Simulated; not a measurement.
# Al16N15, r2SCAN: a self-consistent calculation at fixed positions

Program: an electronic-structure code (development build), plane waves with its own PAW datasets. The cell is a crystal's, with a point defect. It was generated, and needn't be a real material.

## Input

Lengths are in Å, energies in eV and positions fractional. Keys for the starting density, mixing and convergence are left out.

```yaml
crystal:
  lattice:
    - [-4.34799842, 4.34799842, 4.34799842]
    - [4.34799842, -4.34799842, 4.34799842]
    - [4.34799842, 4.34799842, -4.34799842]
  atoms:
    - { symbol: Al, position: [0.0, 0.0, 0.0], spin: 0.25 }
    - { symbol: Al, position: [0.0, 0.25, 0.75], spin: 0.25 }
    - { symbol: Al, position: [0.0, 0.5, 0.5] }
    - { symbol: Al, position: [0.0, 0.75, 0.25] }
    - { symbol: Al, position: [0.25, 0.0, 0.75], spin: 0.25 }
    - { symbol: Al, position: [0.25, 0.25, 0.5] }
    - { symbol: Al, position: [0.25, 0.5, 0.25] }
    - { symbol: Al, position: [0.25, 0.75, 0.0] }
    - { symbol: Al, position: [0.5, 0.0, 0.5] }
    - { symbol: Al, position: [0.5, 0.25, 0.25] }
    - { symbol: Al, position: [0.5, 0.5, 0.0] }
    - { symbol: Al, position: [0.5, 0.75, 0.75] }
    - { symbol: Al, position: [0.75, 0.0, 0.25] }
    - { symbol: Al, position: [0.75, 0.25, 0.0] }
    - { symbol: Al, position: [0.75, 0.5, 0.75] }
    - { symbol: Al, position: [0.75, 0.75, 0.5], spin: 0.25 }
    - { symbol: "N", position: [0.25, 0.25, 0.25] }
    - { symbol: "N", position: [0.25, 0.5, 0.0] }
    - { symbol: "N", position: [0.25, 0.75, 0.75] }
    - { symbol: "N", position: [0.25, 0.0, 0.5] }
    - { symbol: "N", position: [0.5, 0.25, 0.0] }
    - { symbol: "N", position: [0.5, 0.5, 0.75] }
    - { symbol: "N", position: [0.5, 0.75, 0.5] }
    - { symbol: "N", position: [0.5, 0.0, 0.25] }
    - { symbol: "N", position: [0.75, 0.25, 0.75] }
    - { symbol: "N", position: [0.75, 0.5, 0.5] }
    - { symbol: "N", position: [0.75, 0.75, 0.25] }
    - { symbol: "N", position: [0.75, 0.0, 0.0] }
    - { symbol: "N", position: [0.0, 0.25, 0.5] }
    - { symbol: "N", position: [0.0, 0.5, 0.25] }
    - { symbol: "N", position: [0.0, 0.75, 0.0] }
kpoints:
  mp_grid: { grid: [3, 3, 3], shift: [0.5, 0.5, 0.5] }
magnetization:
  spin_polarized: true
scf:
  occupations: { method: fermi_dirac }
hamiltonian:
  pseudopotentials: { kind: paw }
  xc: r2scan
basis:
  ecutwfc: 500
```

## Result

- Free energy: -14463.6175 eV per cell, -466.5683 eV per atom (its zero depends on the PAW datasets)
- Energy extrapolated to zero smearing: -14463.5374 eV per cell
- Valence electrons: 123
- k-points at the start of the run: 4
- Spin: collinear
- Total spin moment of the cell: about 0.8 μB

Electrons near each atom are the smooth valence density's integral over a sphere (radii in Å: Al 1.40, N 1.02). The spheres may overlap, only waves up to 11 Å⁻¹ are summed, and the values aren't ionic charges. The spin moments are the program's own, from other spheres that don't overlap.

| Atom | Electrons | Spin moment, μB |
|---|---|---|
| Al 1 | 3.09 | 0.01 |
| Al 2 | 3.09 | 0.01 |
| Al 3 | 3.52 | 0.00 |
| Al 4 | 3.52 | 0.00 |
| Al 5 | 3.09 | 0.01 |
| Al 6 | 3.52 | 0.00 |
| Al 7 | 3.52 | 0.00 |
| Al 8 | 3.52 | 0.00 |
| Al 9 | 3.52 | 0.00 |
| Al 10 | 3.52 | 0.00 |
| Al 11 | 3.52 | 0.00 |
| Al 12 | 3.52 | 0.00 |
| Al 13 | 3.52 | 0.00 |
| Al 14 | 3.52 | 0.00 |
| Al 15 | 3.52 | 0.00 |
| Al 16 | 3.09 | 0.01 |
| N 17 | 5.22 | 0.01 |
| N 18 | 5.22 | 0.01 |
| N 19 | 5.22 | 0.01 |
| N 20 | 5.22 | 0.01 |
| N 21 | 5.22 | 0.01 |
| N 22 | 5.23 | 0.01 |
| N 23 | 5.22 | 0.01 |
| N 24 | 5.23 | 0.01 |
| N 25 | 5.22 | 0.01 |
| N 26 | 5.22 | 0.01 |
| N 27 | 5.22 | 0.01 |
| N 28 | 5.22 | 0.01 |
| N 29 | 5.22 | 0.01 |
| N 30 | 5.23 | 0.01 |
| N 31 | 5.22 | 0.01 |

Long-wave Fourier components of the smooth valence density, as its integral over the cell times exp(-iG·r), in electrons:

| h k l | d, Å | Re | Im |
|---|---|---|---|
| 0 0 1 | 6.149 | 0.00 | -4.63 |
| 0 1 0 | 6.149 | -4.63 | 0.00 |
| 0 1 -1 | 6.149 | 0.00 | 4.63 |
| 1 0 0 | 6.149 | -4.63 | 0.00 |
| 1 0 -1 | 6.149 | 0.00 | 4.63 |
| 1 -1 0 | 6.149 | -4.63 | 0.00 |
| 1 1 -1 | 4.348 | 0.00 | 4.19 |
| 1 -1 1 | 4.348 | 0.00 | -4.19 |
| 1 -1 -1 | 4.348 | 0.00 | 4.19 |
| 0 2 -1 | 3.550 | -0.02 | 3.93 |
| 1 1 0 | 3.550 | -3.93 | 0.02 |
| 1 1 -2 | 3.550 | 3.93 | -0.02 |
| 2 0 -1 | 3.550 | -0.02 | 3.93 |
| 0 1 1 | 3.550 | -0.02 | -3.93 |

This state isn't known to be the ground state.
